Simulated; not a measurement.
# Pt4Ba2Ni2, PBE: a self-consistent calculation at fixed positions

Program: an electronic-structure code (development build), plane waves with its own PAW datasets. The cell is a known structure type with other elements put in, at an estimated volume. It was generated, and needn't be a real material.

## Input

Lengths are in Å, energies in eV and positions fractional. Keys for the starting density, mixing and convergence are left out.

```yaml
crystal:
  lattice:
    - [4.268069, 0.0, 0.0]
    - [0.0, 4.268069, 0.0]
    - [0.0, 0.0, 8.567932]
  atoms:
    - { symbol: Pt, position: [0.75, 0.25, 0.5] }
    - { symbol: Pt, position: [0.25, 0.75, 0.5] }
    - { symbol: Pt, position: [0.25, 0.25, 0.1528] }
    - { symbol: Pt, position: [0.75, 0.75, 0.8472] }
    - { symbol: Ba, position: [0.25, 0.25, 0.8048] }
    - { symbol: Ba, position: [0.75, 0.75, 0.1952] }
    - { symbol: Ni, position: [0.25, 0.25, 0.4135] }
    - { symbol: Ni, position: [0.75, 0.75, 0.5865] }
kpoints:
  mp_grid: { grid: [4, 4, 2], shift: [0.5, 0.5, 0.0] }
magnetization:
  spin_polarized: false
scf:
  occupations: { method: cold, width: 0.1079 }
  lower_state_search: "off"
hamiltonian:
  pseudopotentials: { kind: paw }
  xc: pbe
basis:
  ecutwfc: 420
```

## Result

- Free energy: -73668.8730 eV per cell, -9208.6091 eV per atom (its zero depends on the PAW datasets)
- Energy extrapolated to zero smearing: -73668.8739 eV per cell
- Valence electrons: 128
- k-points at the start of the run: 6
- Spin: not polarised

Electrons near each atom are the smooth valence density's integral over a sphere (radii in Å: Pt 1.40, Ba 1.40, Ni 1.38). The spheres may overlap, only waves up to 11 Å⁻¹ are summed, and the values aren't ionic charges.

| Atom | Electrons |
|---|---|
| Pt 1 | 17.41 |
| Pt 2 | 17.41 |
| Pt 3 | 17.14 |
| Pt 4 | 17.14 |
| Ba 5 | 7.50 |
| Ba 6 | 7.50 |
| Ni 7 | 18.82 |
| Ni 8 | 18.82 |

Long-wave Fourier components of the smooth valence density, as its integral over the cell times exp(-iG·r), in electrons:

| h k l | d, Å | Re | Im |
|---|---|---|---|
| 0 0 1 | 8.568 | -38.1 | 0.00 |
| 0 0 2 | 4.284 | 23.8 | 0.00 |
| 0 1 1 | 3.820 | -27.6 | 0.00 |
| 0 1 -1 | 3.820 | 27.6 | 0.00 |
| 1 0 1 | 3.820 | -27.6 | 0.00 |
| 1 0 -1 | 3.820 | 27.6 | 0.00 |
| 0 1 2 | 3.024 | 7.83 | 0.00 |
| 0 1 -2 | 3.024 | -7.83 | 0.00 |
| 1 0 2 | 3.024 | 7.83 | 0.00 |
| 1 0 -2 | 3.024 | -7.83 | 0.00 |
| 1 1 0 | 3.018 | -34.2 | 0.00 |
| 1 -1 0 | 3.018 | 34.2 | 0.00 |
| 0 0 3 | 2.856 | -44.6 | 0.00 |
| 1 1 1 | 2.847 | -11.9 | 0.00 |

This state isn't known to be the ground state.
